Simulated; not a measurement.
# Mn4I5, PBE +U: a self-consistent calculation at fixed positions

Program: an electronic-structure code (development build), plane waves with its own PAW datasets. The cell is a known structure type with other elements put in, then strained and with its atoms displaced. It was generated, and needn't be a real material.

## Input

Lengths are in Å, energies in eV and positions fractional. Keys for the starting density, mixing and convergence are left out.

```yaml
crystal:
  lattice:
    - [0.027332, 3.764474, 0.014613]
    - [8.61447, -1.819195, 0.004467]
    - [1.775811, -0.017005, -7.794064]
  atoms:
    - { symbol: Mn, position: [0.652876, 0.29331, 0.9515] }
    - { symbol: Mn, position: [0.391795, 0.746323, 0.097972] }
    - { symbol: Mn, position: [0.026317, 0.018529, 0.178369] }
    - { symbol: Mn, position: [0.982598, 0.005791, 0.795518] }
    - { symbol: I, position: [0.555119, 0.004496, 0.477998] }
    - { symbol: I, position: [0.175308, 0.358486, 0.137401] }
    - { symbol: I, position: [0.790341, 0.646719, 0.823099] }
    - { symbol: I, position: [0.222782, 0.356407, 0.63554] }
    - { symbol: I, position: [0.91486, 0.649899, 0.342598] }
kpoints:
  mp_grid: { grid: [5, 2, 3], shift: [0.0, 0.0, 0.5] }
magnetization:
  spin_polarized: false
scf:
  occupations: { method: fermi_dirac }
  lower_state_search: "off"
hamiltonian:
  pseudopotentials: { kind: paw }
  xc: pbe
  hubbard:
    projectors: all-electron-ortho-atomic
    sites: [{ species: Mn, l: d, u_eff: 2.27 }]
basis:
  ecutwfc: 420
```

## Result

- Free energy: -53142.2262 eV per cell, -5904.6918 eV per atom (its zero depends on the PAW datasets)
- Energy extrapolated to zero smearing: -53142.0620 eV per cell
- Valence electrons: 145
- k-points at the start of the run: 16
- Spin: not polarised

Electrons near each atom are the smooth valence density's integral over a sphere (radii in Å: Mn 1.40, I 1.40). The spheres may overlap, only waves up to 11 Å⁻¹ are summed, and the values aren't ionic charges.

| Atom | Electrons |
|---|---|
| Mn 1 | 14.17 |
| Mn 2 | 13.98 |
| Mn 3 | 13.84 |
| Mn 4 | 13.75 |
| I 5 | 15.06 |
| I 6 | 15.16 |
| I 7 | 15.03 |
| I 8 | 15.04 |
| I 9 | 15.10 |

Eigenvalues of the Hubbard occupation matrices (for one spin):

- Mn 1 3d: 0.19 0.25 0.68 0.91 0.95
- Mn 2 3d: 0.12 0.22 0.68 0.94 0.96
- Mn 3 3d: 0.12 0.14 0.85 0.88 0.93
- Mn 4 3d: 0.07 0.12 0.86 0.91 0.94

Long-wave Fourier components of the smooth valence density, as its integral over the cell times exp(-iG·r), in electrons:

| h k l | d, Å | Re | Im |
|---|---|---|---|
| 0 1 0 | 8.414 | 1.46 | -1.40 |
| 0 0 1 | 7.796 | 17.7 | -4.34 |
| 0 1 1 | 6.476 | 2.26 | -5.71 |
| 0 1 -1 | 5.177 | -17.1 | -0.24 |
| 0 2 0 | 4.207 | 1.01 | 1.80 |
| 0 2 1 | 4.100 | -25.6 | 8.95 |
| 0 0 2 | 3.898 | -7.44 | -7.19 |
| 0 1 2 | 3.879 | -17.2 | -10.1 |
| 1 0 0 | 3.686 | 16.5 | 0.91 |
| 1 -1 0 | 3.661 | 16.1 | 3.57 |
| 0 2 -1 | 3.402 | -17.7 | 2.45 |
| 1 -1 -1 | 3.387 | 1.77 | -14.0 |
| 1 0 1 | 3.386 | -9.93 | -1.38 |
| 1 0 -1 | 3.281 | 16.0 | 3.77 |

This state isn't known to be the ground state.
